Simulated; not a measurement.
# Ca2Pd6O8, LDA: a self-consistent calculation at fixed positions

Program: an electronic-structure code (development build), plane waves with its own PAW datasets. The cell is a slab in vacuum. It was generated, and needn't be a real material.

## Input

Lengths are in Å, energies in eV and positions fractional. Keys for the starting density, mixing and convergence are left out.

```yaml
crystal:
  lattice:
    - [8.276306, 0.0, 0.0]
    - [-0.25538, 5.985251, 0.0]
    - [0.0, 0.0, 16.238328]
  atoms:
    - { symbol: Ca, position: [0.554072, 0.991578, 0.224866] }
    - { symbol: Ca, position: [0.042797, 0.485844, 0.226993] }
    - { symbol: Pd, position: [0.924156, 0.987943, 0.155181] }
    - { symbol: Pd, position: [0.319856, 0.726324, 0.104958] }
    - { symbol: Pd, position: [0.698952, 0.96968, 0.024881] }
    - { symbol: Pd, position: [0.302174, 0.236743, 0.085426] }
    - { symbol: Pd, position: [0.684784, 0.520273, 0.164209] }
    - { symbol: Pd, position: [0.934009, 0.530658, 0.032611] }
    - { symbol: O, position: [0.06083, 0.265674, 0.102978] }
    - { symbol: O, position: [0.79158, 0.752867, 0.220966] }
    - { symbol: O, position: [0.308294, 0.718662, 0.23532] }
    - { symbol: O, position: [0.563201, 0.244662, 0.090568] }
    - { symbol: O, position: [0.554841, 0.712273, 0.090815] }
    - { symbol: O, position: [0.290992, 0.226901, 0.226084] }
    - { symbol: O, position: [0.786354, 0.230241, 0.222531] }
    - { symbol: O, position: [0.063334, 0.735425, 0.112219] }
kpoints:
  mp_grid: { grid: [2, 3, 1], shift: [0.0, 0.0, 0.0] }
magnetization:
  spin_polarized: false
scf:
  occupations: { method: fermi_dirac, width: 0.0285 }
  lower_state_search: "off"
hamiltonian:
  pseudopotentials: { kind: paw }
  xc: lda
basis:
  ecutwfc: 420
```

## Result

- Free energy: -49038.3229 eV per cell, -3064.8952 eV per atom (its zero depends on the PAW datasets)
- Energy extrapolated to zero smearing: -49038.3003 eV per cell
- Valence electrons: 176
- k-points at the start of the run: 4
- Spin: not polarised

Electrons near each atom are the smooth valence density's integral over a sphere (radii in Å: Ca 1.40, Pd 1.40, O 0.95). The spheres may overlap, only waves up to 11 Å⁻¹ are summed, and the values aren't ionic charges.

| Atom | Electrons |
|---|---|
| Ca 1 | 8.40 |
| Ca 2 | 8.41 |
| Pd 3 | 17.25 |
| Pd 4 | 17.22 |
| Pd 5 | 16.93 |
| Pd 6 | 17.04 |
| Pd 7 | 17.50 |
| Pd 8 | 17.00 |
| O 9 | 5.50 |
| O 10 | 5.62 |
| O 11 | 5.37 |
| O 12 | 5.42 |
| O 13 | 5.54 |
| O 14 | 5.31 |
| O 15 | 5.49 |
| O 16 | 5.54 |

Long-wave Fourier components of the smooth valence density, as its integral over the cell times exp(-iG·r), in electrons:

| h k l | d, Å | Re | Im |
|---|---|---|---|
| 0 0 1 | 16.238 | 109 | -113 |
| 1 0 0 | 8.269 | 5.08 | 15.3 |
| 0 0 2 | 8.119 | -2.55 | -108 |
| 1 0 1 | 7.369 | 9.75 | 7.70 |
| 1 0 -1 | 7.369 | -2.36 | 11.8 |
| 0 1 0 | 5.985 | -2.57 | 8.58 |
| 1 0 2 | 5.793 | 1.43 | -0.95 |
| 1 0 -2 | 5.793 | -0.01 | 1.92 |
| 0 1 1 | 5.616 | 3.78 | 8.31 |
| 0 1 -1 | 5.616 | -6.33 | 3.06 |
| 0 0 3 | 5.413 | -33.8 | -36.3 |
| 1 -1 0 | 4.950 | -5.26 | 8.48 |
| 0 1 2 | 4.818 | 6.23 | 3.18 |
| 0 1 -2 | 4.818 | -4.28 | -2.94 |

This state isn't known to be the ground state.
